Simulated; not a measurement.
# Se4Ho4, PBE: a self-consistent calculation at fixed positions

Program: an electronic-structure code (development build), plane waves with its own PAW datasets. The cell is disordered. It was generated, and needn't be a real material.

## Input

Lengths are in Å, energies in eV and positions fractional. Keys for the starting density, mixing and convergence are left out.

```yaml
crystal:
  lattice:
    - [5.407702, 0.280714, -0.030072]
    - [0.346202, 6.080582, 0.127461]
    - [0.082508, 0.003827, 6.325309]
  atoms:
    - { symbol: Se, position: [0.243738, 0.14533, 0.375432] }
    - { symbol: Se, position: [0.281166, 0.614356, 0.236583] }
    - { symbol: Se, position: [0.77212, 0.568481, 0.907676] }
    - { symbol: Se, position: [0.570762, 0.256667, 0.075207] }
    - { symbol: Ho, position: [0.743213, 0.337454, 0.508829] }
    - { symbol: Ho, position: [0.24137, 0.652027, 0.699062] }
    - { symbol: Ho, position: [0.775816, 0.840393, 0.283358] }
    - { symbol: Ho, position: [0.086, 0.142912, 0.93123] }
kpoints:
  mp_grid: { grid: [4, 3, 3], shift: [0.0, 0.5, 0.5] }
magnetization:
  spin_polarized: false
scf:
  occupations: { method: fermi_dirac }
  lower_state_search: "off"
hamiltonian:
  pseudopotentials: { kind: paw }
  xc: pbe
basis:
  ecutwfc: 420
```

## Result

- Free energy: -67151.2202 eV per cell, -8393.9025 eV per atom (its zero depends on the PAW datasets)
- Energy extrapolated to zero smearing: -67149.8965 eV per cell
- Valence electrons: 148
- k-points at the start of the run: 19
- Spin: not polarised

Electrons near each atom are the smooth valence density's integral over a sphere (radii in Å: Se 1.40, Ho 1.40). The spheres may overlap, only waves up to 11 Å⁻¹ are summed, and the values aren't ionic charges.

| Atom | Electrons |
|---|---|
| Se 1 | 15.01 |
| Se 2 | 15.03 |
| Se 3 | 15.13 |
| Se 4 | 15.19 |
| Ho 5 | 19.01 |
| Ho 6 | 18.96 |
| Ho 7 | 18.97 |
| Ho 8 | 19.01 |

Long-wave Fourier components of the smooth valence density, as its integral over the cell times exp(-iG·r), in electrons:

| h k l | d, Å | Re | Im |
|---|---|---|---|
| 0 0 1 | 6.324 | 4.59 | -15.1 |
| 0 1 0 | 6.054 | -14.6 | -9.77 |
| 1 0 0 | 5.383 | 5.59 | 0.59 |
| 0 1 1 | 4.421 | 1.61 | -20.0 |
| 0 1 -1 | 4.327 | 2.83 | 12.2 |
| 1 1 0 | 4.258 | 16.6 | -2.91 |
| 1 0 1 | 4.110 | 10.3 | 14.2 |
| 1 0 -1 | 4.089 | -4.24 | -10.7 |
| 1 -1 0 | 3.823 | 5.40 | -8.47 |
| 1 1 1 | 3.564 | 14.0 | 10.4 |
| 1 1 -1 | 3.501 | -25.5 | -18.5 |
| 1 -1 -1 | 3.286 | 13.7 | 12.5 |
| 1 -1 1 | 3.257 | 19.8 | -20.3 |
| 0 0 2 | 3.162 | -0.92 | 17.1 |

This state isn't known to be the ground state.
